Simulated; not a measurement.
# In2Pr2Ag4, a composed functional: a self-consistent calculation at fixed positions

Program: an electronic-structure code (development build), plane waves with its own PAW datasets. The cell is strained, with displaced atoms. It was generated, and needn't be a real material.

## Input

Lengths are in Å, energies in eV and positions fractional. Keys for the starting density, mixing and convergence are left out.

```yaml
crystal:
  lattice:
    - [-7.170605, 3.541431, 3.591832]
    - [3.594709, 0.040721, 3.569924]
    - [3.611612, 3.570233, 0.023818]
  atoms:
    - { symbol: In, position: [0.001765, 0.001513, 0.978393] }
    - { symbol: In, position: [0.493761, 0.512099, 0.484835] }
    - { symbol: Pr, position: [0.257135, 0.74995, 0.74404] }
    - { symbol: Pr, position: [0.74005, 0.243511, 0.257029] }
    - { symbol: Ag, position: [0.120245, 0.36757, 0.377575] }
    - { symbol: Ag, position: [0.616826, 0.864088, 0.882078] }
    - { symbol: Ag, position: [0.375049, 0.122095, 0.133959] }
    - { symbol: Ag, position: [0.87908, 0.616282, 0.622616] }
kpoints:
  mp_grid: { grid: [2, 4, 4], shift: [0.5, 0.0, 0.0] }
magnetization:
  spin_polarized: false
scf:
  occupations: { method: fermi_dirac, width: 0.031 }
  lower_state_search: standard
hamiltonian:
  pseudopotentials: { kind: paw }
  xc: { exchange: r2scan, correlation: pbesol }
basis:
  ecutwfc: 500
```

## Result

- Free energy: -55608.8118 eV per cell, -6951.1015 eV per atom (its zero depends on the PAW datasets)
- Energy extrapolated to zero smearing: -55608.7897 eV per cell
- Valence electrons: 128
- k-points at the start of the run: 16
- Spin: not polarised

Electrons near each atom are the smooth valence density's integral over a sphere (radii in Å: In 1.40, Pr 1.40, Ag 1.40). The spheres may overlap, only waves up to 11 Å⁻¹ are summed, and the values aren't ionic charges.

| Atom | Electrons |
|---|---|
| In 1 | 11.43 |
| In 2 | 11.46 |
| Pr 3 | 10.41 |
| Pr 4 | 10.39 |
| Ag 5 | 18.10 |
| Ag 6 | 18.13 |
| Ag 7 | 18.14 |
| Ag 8 | 18.09 |

Long-wave Fourier components of the smooth valence density, as its integral over the cell times exp(-iG·r), in electrons:

| h k l | d, Å | Re | Im |
|---|---|---|---|
| 1 0 0 | 8.258 | -1.16 | -1.22 |
| 1 -1 -1 | 4.344 | 2.34 | 0.17 |
| 0 0 1 | 4.287 | -1.23 | -0.68 |
| 0 1 0 | 4.287 | -0.28 | 0.47 |
| 0 1 1 | 4.157 | 2.71 | 1.15 |
| 2 0 0 | 4.129 | 6.47 | 0.35 |
| 1 0 -1 | 4.119 | 1.22 | -2.17 |
| 1 -1 0 | 4.093 | 2.17 | 1.31 |
| 2 -1 -1 | 3.594 | -25.5 | -1.11 |
| 1 1 0 | 3.569 | -25.3 | -3.54 |
| 1 0 1 | 3.553 | -25.5 | 2.97 |
| 1 1 1 | 3.295 | 1.32 | 1.14 |
| 2 0 -1 | 3.283 | 1.36 | -2.86 |
| 2 -1 0 | 3.257 | 0.52 | -2.32 |

This state isn't known to be the ground state.
